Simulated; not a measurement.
# Li4Cu4O12, PBE +U: a self-consistent calculation at fixed positions

Program: an electronic-structure code (development build), plane waves with its own PAW datasets. The cell is a known structure type with other elements put in, at an estimated volume. It was generated, and needn't be a real material.

## Input

Lengths are in Å, energies in eV and positions fractional. Keys for the starting density, mixing and convergence are left out.

```yaml
crystal:
  lattice:
    - [2.56148226, 4.4366182, 0.0]
    - [7.68444677, -4.4366182, 0.0]
    - [0.0, -2.95774216, 4.48951032]
  atoms:
    - { symbol: Li, position: [0.4143, 0.8619, 0.8286] }
    - { symbol: Li, position: [0.9143, 0.3619, 0.8286] }
    - { symbol: Li, position: [0.1643, 0.6119, 0.3286] }
    - { symbol: Li, position: [0.6643, 0.1119, 0.3286] }
    - { symbol: Cu, position: [0.01395, 0.99535, 0.0279], spin: 1.0 }
    - { symbol: Cu, position: [0.51395, 0.49535, 0.0279], spin: 1.0 }
    - { symbol: Cu, position: [0.26395, 0.24535, 0.5279], spin: 1.0 }
    - { symbol: Cu, position: [0.76395, 0.74535, 0.5279], spin: 1.0 }
    - { symbol: O, position: [0.31825, 0.82195, 0.2499] }
    - { symbol: O, position: [0.81825, 0.32195, 0.2499] }
    - { symbol: O, position: [0.3237, 0.4299, 0.2499] }
    - { symbol: O, position: [0.8237, 0.9299, 0.2499] }
    - { symbol: O, position: [0.2329, 0.1232, 0.2499] }
    - { symbol: O, position: [0.7329, 0.6232, 0.2499] }
    - { symbol: O, position: [0.18165, 0.07195, 0.7499] }
    - { symbol: O, position: [0.68165, 0.57195, 0.7499] }
    - { symbol: O, position: [0.1762, 0.6799, 0.7499] }
    - { symbol: O, position: [0.6762, 0.1799, 0.7499] }
    - { symbol: O, position: [0.267, 0.3732, 0.7499] }
    - { symbol: O, position: [0.767, 0.8732, 0.7499] }
kpoints:
  mp_grid: { grid: [4, 2, 4], shift: [0.0, 0.5, 0.0] }
magnetization:
  spin_polarized: true
scf:
  occupations: { method: fermi_dirac, width: 0.0316 }
hamiltonian:
  pseudopotentials: { kind: paw }
  xc: pbe
  hubbard:
    projectors: all-electron-ortho-atomic
    sites: [{ species: Cu, l: d, u_eff: 6.23 }]
total_charge: 1
basis:
  ecutwfc: 420
```

## Result

- Free energy: -34103.7357 eV per cell, -1705.1868 eV per atom (its zero depends on the PAW datasets)
- Energy extrapolated to zero smearing: -34103.7227 eV per cell
- Valence electrons: 159
- k-points at the start of the run: 16 (the crystal's symmetry wasn't imposed)
- Spin: collinear
- Total spin moment of the cell: about 9.0 μB

Electrons near each atom are the smooth valence density's integral over a sphere (radii in Å: Li 1.40, Cu 1.40, O 0.95). The spheres may overlap, only waves up to 11 Å⁻¹ are summed, and the values aren't ionic charges. The spin moments are the program's own, from other spheres that don't overlap.

| Atom | Electrons | Spin moment, μB |
|---|---|---|
| Li 1 | 3.05 | 0.00 |
| Li 2 | 3.05 | 0.00 |
| Li 3 | 3.05 | 0.00 |
| Li 4 | 3.05 | 0.00 |
| Cu 5 | 19.64 | -0.17 |
| Cu 6 | 19.64 | -0.17 |
| Cu 7 | 19.65 | 0.57 |
| Cu 8 | 19.65 | 0.57 |
| O 9 | 5.43 | 0.56 |
| O 10 | 5.43 | 0.56 |
| O 11 | 5.43 | 0.56 |
| O 12 | 5.43 | 0.56 |
| O 13 | 5.43 | 0.56 |
| O 14 | 5.43 | 0.56 |
| O 15 | 5.43 | 0.62 |
| O 16 | 5.43 | 0.62 |
| O 17 | 5.42 | 0.62 |
| O 18 | 5.42 | 0.62 |
| O 19 | 5.42 | 0.63 |
| O 20 | 5.42 | 0.63 |

Long-wave Fourier components of the smooth valence density, as its integral over the cell times exp(-iG·r), in electrons:

| h k l | d, Å | Re | Im |
|---|---|---|---|
| 1 1 0 | 4.214 | -0.03 | -0.01 |
| 0 2 0 | 4.214 | -0.03 | 0.01 |
| 1 -1 -1 | 4.214 | -0.03 | 0.01 |
| 1 -1 0 | 3.705 | 64.8 | -5.36 |
| 1 1 -1 | 3.705 | 64.8 | 5.36 |
| 0 2 1 | 3.705 | 64.8 | -5.36 |
| 1 1 1 | 2.682 | 49.7 | -17.6 |
| 0 2 -1 | 2.682 | 49.6 | 17.6 |
| 1 -1 -2 | 2.682 | 49.6 | 17.6 |
| 2 0 -1 | 2.562 | 39.1 | -0.03 |
| 1 -3 -1 | 2.562 | 39.1 | 0.03 |
| 1 3 0 | 2.562 | 39.1 | 0.03 |
| 1 -1 1 | 2.303 | -0.03 | 0.04 |
| 0 2 2 | 2.303 | -0.03 | 0.04 |

This state isn't known to be the ground state.
